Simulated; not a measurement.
# Al2N4FeC2S2, r2SCAN: a self-consistent calculation at fixed positions

Program: an electronic-structure code (development build), plane waves with its own PAW datasets. The cell is a stack of two films. It was generated, and needn't be a real material.

## Input

Lengths are in Å, energies in eV and positions fractional. Keys for the starting density, mixing and convergence are left out.

```yaml
crystal:
  lattice:
    - [3.385321, -0.015957, 0.013317]
    - [-1.718407, 5.414849, 0.049522]
    - [0.036149, 0.094507, 9.088244]
  atoms:
    - { symbol: Al, position: [0.922223, 0.5336, 0.160401], spin: 0.0 }
    - { symbol: Al, position: [0.14082, 0.065498, 0.122887], spin: 0.0 }
    - { symbol: "N", position: [0.691918, 0.078359, 0.020276], spin: 0.0 }
    - { symbol: "N", position: [0.334846, 0.377683, 0.227628], spin: 0.0 }
    - { symbol: Fe, position: [0.726431, 0.27925, 0.604461], spin: 4.0 }
    - { symbol: C, position: [0.446379, 0.737936, 0.457819], spin: 0.0 }
    - { symbol: C, position: [0.989416, 0.820421, 0.759721], spin: 0.0 }
    - { symbol: "N", position: [0.552375, 0.951873, 0.490983], spin: 0.0 }
    - { symbol: "N", position: [0.869964, 0.60153, 0.722106], spin: 0.0 }
    - { symbol: S, position: [0.288498, 0.413233, 0.408877], spin: 0.0 }
    - { symbol: S, position: [0.155702, 0.130889, 0.780026], spin: 0.0 }
kpoints:
  mp_grid: { grid: [6, 4, 2], shift: [0.5, 0.0, 0.5] }
magnetization:
  spin_polarized: true
scf:
  occupations: { method: cold, width: 0.1004 }
hamiltonian:
  pseudopotentials: { kind: paw }
  xc: r2scan
basis:
  ecutwfc: 500
```

## Result

- Free energy: -9416.3879 eV per cell, -856.0353 eV per atom (its zero depends on the PAW datasets)
- Energy extrapolated to zero smearing: -9416.3890 eV per cell
- Valence electrons: 62
- k-points at the start of the run: 24
- Spin: collinear
- Total spin moment of the cell: about 3.2 μB

Electrons near each atom are the smooth valence density's integral over a sphere (radii in Å: Al 1.40, N 1.02, Fe 1.40, C 1.06, S 1.32). The spheres may overlap, only waves up to 11 Å⁻¹ are summed, and the values aren't ionic charges. The spin moments are the program's own, from other spheres that don't overlap.

| Atom | Electrons | Spin moment, μB |
|---|---|---|
| Al 1 | 2.20 | -0.01 |
| Al 2 | 2.74 | 0.00 |
| N 3 | 4.73 | -0.11 |
| N 4 | 5.20 | 0.00 |
| Fe 5 | 15.47 | 3.04 |
| C 6 | 4.53 | -0.01 |
| C 7 | 4.51 | -0.01 |
| N 8 | 5.25 | 0.01 |
| N 9 | 5.18 | 0.05 |
| S 10 | 5.99 | 0.03 |
| S 11 | 5.63 | 0.04 |

Long-wave Fourier components of the smooth valence density, as its integral over the cell times exp(-iG·r), in electrons:

| h k l | d, Å | Re | Im |
|---|---|---|---|
| 0 0 1 | 9.087 | -16.0 | 9.84 |
| 0 1 0 | 5.406 | -0.63 | -14.9 |
| 0 1 1 | 4.689 | 8.38 | 8.35 |
| 0 1 -1 | 4.604 | 3.57 | 0.92 |
| 0 0 2 | 4.543 | 0.76 | -11.9 |
| 0 1 2 | 3.514 | -3.80 | -0.28 |
| 0 1 -2 | 3.443 | 19.1 | -3.80 |
| 1 -1 0 | 3.239 | -8.43 | -0.86 |
| 1 0 0 | 3.222 | -3.87 | 9.95 |
| 1 -1 1 | 3.053 | 19.3 | -7.07 |
| 1 -1 -1 | 3.050 | -1.49 | 6.86 |
| 1 0 1 | 3.050 | -5.40 | 1.86 |
| 0 0 3 | 3.029 | 0.59 | -0.09 |
| 1 0 -1 | 3.023 | 17.3 | -12.6 |

This state isn't known to be the ground state.
